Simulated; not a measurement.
# Dy2Cl4, PBE +U: a self-consistent calculation at fixed positions

Program: an electronic-structure code (development build), plane waves with its own PAW datasets. The cell is a known structure type with other elements put in, at an estimated volume. It was generated, and needn't be a real material.

## Input

Lengths are in Å, energies in eV and positions fractional. Keys for the starting density, mixing and convergence are left out.

```yaml
crystal:
  lattice:
    - [3.40216639, 3.40216639, 0.0]
    - [-3.40216639, 3.40216639, 0.0]
    - [0.0, 0.0, 6.80433278]
  atoms:
    - { symbol: Dy, position: [0.0, 0.0, 0.0], spin: 4.0 }
    - { symbol: Dy, position: [0.5, 0.5, 0.5], spin: -4.0 }
    - { symbol: Cl, position: [0.5, 0.0, 0.25] }
    - { symbol: Cl, position: [0.0, 0.5, 0.75] }
    - { symbol: Cl, position: [0.5, 0.0, 0.75] }
    - { symbol: Cl, position: [0.0, 0.5, 0.25] }
kpoints:
  mp_grid: { grid: [4, 4, 3], shift: [0.0, 0.0, 0.0] }
magnetization:
  spin_polarized: true
scf:
  occupations: { method: fermi_dirac }
hamiltonian:
  pseudopotentials: { kind: paw }
  xc: pbe
  hubbard:
    projectors: all-electron-ortho-atomic
    sites: [{ species: Dy, l: f, u_eff: 5.62 }]
basis:
  ecutwfc: 420
```

## Result

- Free energy: -25541.2826 eV per cell, -4256.8804 eV per atom (its zero depends on the PAW datasets)
- Energy extrapolated to zero smearing: -25541.2825 eV per cell
- Valence electrons: 68
- k-points at the start of the run: 26 (the crystal's symmetry wasn't imposed)
- Spin: collinear
- Total spin moment of the cell: about 0.0 μB

Electrons near each atom are the smooth valence density's integral over a sphere (radii in Å: Dy 1.40, Cl 1.28). The spheres may overlap, only waves up to 11 Å⁻¹ are summed, and the values aren't ionic charges. The spin moments are the program's own, from other spheres that don't overlap.

| Atom | Electrons | Spin moment, μB |
|---|---|---|
| Dy 1 | 17.88 | 3.99 |
| Dy 2 | 17.88 | -3.99 |
| Cl 3 | 6.27 | 0.00 |
| Cl 4 | 6.27 | 0.00 |
| Cl 5 | 6.27 | 0.00 |
| Cl 6 | 6.27 | 0.00 |

Long-wave Fourier components of the smooth valence density, as the integral over the cell of the density times exp(-iG·r), in electrons:

| h k l | d, Å | Re | Im |
|---|---|---|---|
| 0 1 1 | 3.929 | 29.9 | 0.00 |
| 0 1 -1 | 3.929 | 29.9 | 0.00 |
| 1 0 1 | 3.929 | 29.9 | 0.00 |
| 1 0 -1 | 3.929 | 29.9 | 0.00 |
| 0 0 2 | 3.402 | 11.0 | 0.00 |
| 1 1 0 | 3.402 | 11.0 | 0.00 |
| 1 -1 0 | 3.402 | 11.0 | 0.00 |
| 0 2 0 | 2.406 | 31.1 | 0.00 |
| 1 1 2 | 2.406 | 31.1 | 0.00 |
| 1 1 -2 | 2.406 | 31.1 | 0.00 |
| 1 -1 2 | 2.406 | 31.1 | 0.00 |
| 1 -1 -2 | 2.406 | 31.1 | 0.00 |
| 2 0 0 | 2.406 | 31.1 | 0.00 |
| 0 1 3 | 2.052 | 18.2 | 0.00 |

This state isn't known to be the ground state. An open f shell has many self-consistent states, and a run often ends in a higher one.
